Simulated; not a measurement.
# AsH3, PBE: a self-consistent calculation at fixed positions

Program: an electronic-structure code (development build), plane waves with its own PAW datasets. The system is an isolated atom, molecule or cluster in a periodic box.

## Input

Lengths are in Å, energies in eV and positions fractional. Keys for the starting density, mixing and convergence are left out.

```yaml
crystal:
  lattice:
    - [13.918398, 0.0, 0.0]
    - [0.0, 12.905082, 0.0]
    - [0.0, 0.0, 13.920977]
  atoms:
    - { symbol: As, position: [0.473029531, 0.541008654, 0.503484618] }
    - { symbol: H, position: [0.574425079, 0.529858114, 0.546036758] }
    - { symbol: H, position: [0.425574921, 0.458991346, 0.574503937] }
    - { symbol: H, position: [0.486634018, 0.464540256, 0.425496063] }
kpoints:
  mp_grid: { grid: [1, 1, 1], shift: [0.0, 0.0, 0.0] }
magnetization:
  spin_polarized: false
scf:
  occupations: { method: fixed }
  lower_state_search: "off"
hamiltonian:
  pseudopotentials: { kind: paw }
  xc: pbe
basis:
  ecutwfc: 420
```

## Result

- Free energy: -4903.2801 eV per cell, -1225.8200 eV per atom (its zero depends on the PAW datasets)
- Valence electrons: 18
- k-points at the start of the run: 1
- Spin: not polarised

Electrons near each atom are the smooth valence density's integral over a sphere (radii in Å: As 1.40, H 0.66). The spheres may overlap, only waves up to 11 Å⁻¹ are summed, and the values aren't ionic charges.

| Atom | Electrons |
|---|---|
| As 1 | 14.42 |
| H 2 | 0.68 |
| H 3 | 0.65 |
| H 4 | 0.72 |

Long-wave Fourier components of the smooth valence density, as its integral over the cell times exp(-iG·r), in electrons:

| h k l | d, Å | Re | Im |
|---|---|---|---|
| 0 0 1 | 13.921 | -17.3 | 0.61 |
| 1 0 0 | 13.918 | -17.2 | -2.57 |
| 0 1 0 | 12.905 | -16.9 | 3.45 |
| 1 0 1 | 9.843 | 16.7 | 1.96 |
| 1 0 -1 | 9.843 | 16.5 | 2.99 |
| 0 1 1 | 9.464 | 16.2 | -3.99 |
| 0 1 -1 | 9.464 | 16.4 | -2.84 |
| 1 1 0 | 9.463 | 16.6 | -0.93 |
| 1 -1 0 | 9.463 | 15.7 | 5.73 |
| 1 1 1 | 7.826 | -16.0 | 1.41 |
| 1 1 -1 | 7.826 | -16.1 | 0.54 |
| 1 -1 1 | 7.826 | -15.4 | -5.07 |
| 1 -1 -1 | 7.826 | -15.0 | -6.15 |
| 0 0 2 | 6.960 | 15.6 | -1.11 |

This state isn't known to be the ground state.
